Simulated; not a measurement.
# TaAgN2, a composed functional: a self-consistent calculation at fixed positions

Program: an electronic-structure code (development build), plane waves with its own PAW datasets. The cell is a known structure type with other elements put in, at an estimated volume. It was generated, and needn't be a real material.

## Input

Lengths are in Å, energies in eV and positions fractional. Keys for the starting density, mixing and convergence are left out.

```yaml
crystal:
  lattice:
    - [3.337638, 0.0, 0.0]
    - [-1.668819, 2.890484, 0.0]
    - [0.0, -1.926986, 6.186412]
  atoms:
    - { symbol: Ta, position: [0.5, 0.0, 0.5] }
    - { symbol: Ag, position: [0.0, 0.0, 0.0] }
    - { symbol: "N", position: [0.119, 0.238, 0.357] }
    - { symbol: "N", position: [0.881, 0.762, 0.643] }
kpoints:
  mp_grid: { grid: [6, 6, 3], shift: [0.0, 0.5, 0.0] }
magnetization:
  spin_polarized: false
scf:
  occupations: { method: fermi_dirac }
  lower_state_search: "off"
hamiltonian:
  pseudopotentials: { kind: paw }
  xc:
    exchange: { pbe: { weight: 1.0, kappa: 0.922, mu: 0.2765 } }
    correlation: pbesol
basis:
  ecutwfc: 420
```

## Result

- Free energy: -18455.7043 eV per cell, -4613.9261 eV per atom (its zero depends on the PAW datasets)
- Energy extrapolated to zero smearing: -18455.7041 eV per cell
- Valence electrons: 42
- k-points at the start of the run: 33
- Spin: not polarised

Electrons near each atom are the smooth valence density's integral over a sphere (radii in Å: Ta 1.40, Ag 1.40, N 1.02). The spheres may overlap, only waves up to 11 Å⁻¹ are summed, and the values aren't ionic charges.

| Atom | Electrons |
|---|---|
| Ta 1 | 11.39 |
| Ag 2 | 17.99 |
| N 3 | 5.01 |
| N 4 | 5.01 |

Long-wave Fourier components of the smooth valence density, as its integral over the cell times exp(-iG·r), in electrons:

| h k l | d, Å | Re | Im |
|---|---|---|---|
| 0 0 1 | 6.186 | 0.61 | 0.00 |
| 0 0 2 | 3.093 | 18.0 | 0.00 |
| 0 1 -1 | 2.856 | 11.0 | 0.00 |
| 1 0 0 | 2.856 | 11.0 | 0.00 |
| 1 -1 0 | 2.856 | 11.0 | 0.00 |
| 0 1 0 | 2.760 | 18.1 | 0.00 |
| 1 0 -1 | 2.760 | 18.1 | 0.00 |
| 1 -1 1 | 2.760 | 18.1 | 0.00 |
| 1 0 1 | 2.453 | 9.98 | 0.00 |
| 1 -1 -1 | 2.453 | 9.98 | 0.00 |
| 0 1 -2 | 2.453 | 9.98 | 0.00 |
| 1 0 -2 | 2.281 | 1.14 | 0.00 |
| 1 -1 2 | 2.281 | 1.14 | 0.00 |
| 0 1 1 | 2.281 | 1.14 | 0.00 |

This state isn't known to be the ground state.
